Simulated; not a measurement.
# Ru2, RPBE: a self-consistent calculation at fixed positions

Program: an electronic-structure code (development build), plane waves with its own PAW datasets. The system is an isolated atom, molecule or cluster in a periodic box.

## Input

Lengths are in Å, energies in eV and positions fractional. Keys for the starting density, mixing and convergence are left out.

```yaml
crystal:
  lattice:
    - [9.297588, 0.0, 0.0]
    - [0.0, 9.138611, 0.0]
    - [0.0, 0.0, 12.000972]
  atoms:
    - { symbol: Ru, position: [0.476168091, 0.555620788, 0.634629736], spin: 4.0 }
    - { symbol: Ru, position: [0.523831909, 0.444379212, 0.365370264], spin: -4.0 }
kpoints:
  mp_grid: { grid: [1, 1, 1], shift: [0.0, 0.0, 0.0] }
magnetization:
  spin_polarized: true
scf:
  occupations: { method: fermi_dirac }
hamiltonian:
  pseudopotentials: { kind: paw }
  xc: rpbe
basis:
  ecutwfc: 420
```

## Result

- Free energy: -11760.8450 eV per cell, -5880.4225 eV per atom (its zero depends on the PAW datasets)
- Energy extrapolated to zero smearing: -11760.8158 eV per cell
- Valence electrons: 32
- k-points at the start of the run: 1
- Spin: collinear
- Total spin moment of the cell: about 0.0 μB

Electrons near each atom are the smooth valence density's integral over a sphere (radii in Å: Ru 1.40). The spheres may overlap, only waves up to 11 Å⁻¹ are summed, and the values aren't ionic charges. The spin moments are the program's own, from other spheres that don't overlap.

| Atom | Electrons | Spin moment, μB |
|---|---|---|
| Ru 1 | 14.45 | 2.98 |
| Ru 2 | 14.45 | -2.98 |

Long-wave Fourier components of the smooth valence density, as its integral over the cell times exp(-iG·r), in electrons:

| h k l | d, Å | Re | Im |
|---|---|---|---|
| 0 0 1 | 12.001 | -20.5 | 0.00 |
| 1 0 0 | 9.298 | -29.7 | 0.00 |
| 0 1 0 | 9.139 | -28.2 | 0.00 |
| 1 0 1 | 7.350 | 22.3 | 0.00 |
| 1 0 -1 | 7.350 | 15.9 | 0.00 |
| 0 1 1 | 7.271 | 10.8 | 0.00 |
| 0 1 -1 | 7.271 | 25.5 | 0.00 |
| 1 1 0 | 6.518 | 27.7 | 0.00 |
| 1 -1 0 | 6.518 | 24.8 | 0.00 |
| 0 0 2 | 6.000 | -3.10 | 0.00 |
| 1 1 1 | 5.727 | -13.8 | 0.00 |
| 1 1 -1 | 5.727 | -21.8 | 0.00 |
| 1 -1 1 | 5.727 | -25.7 | 0.00 |
| 1 -1 -1 | 5.727 | -6.27 | 0.00 |

This state isn't known to be the ground state.
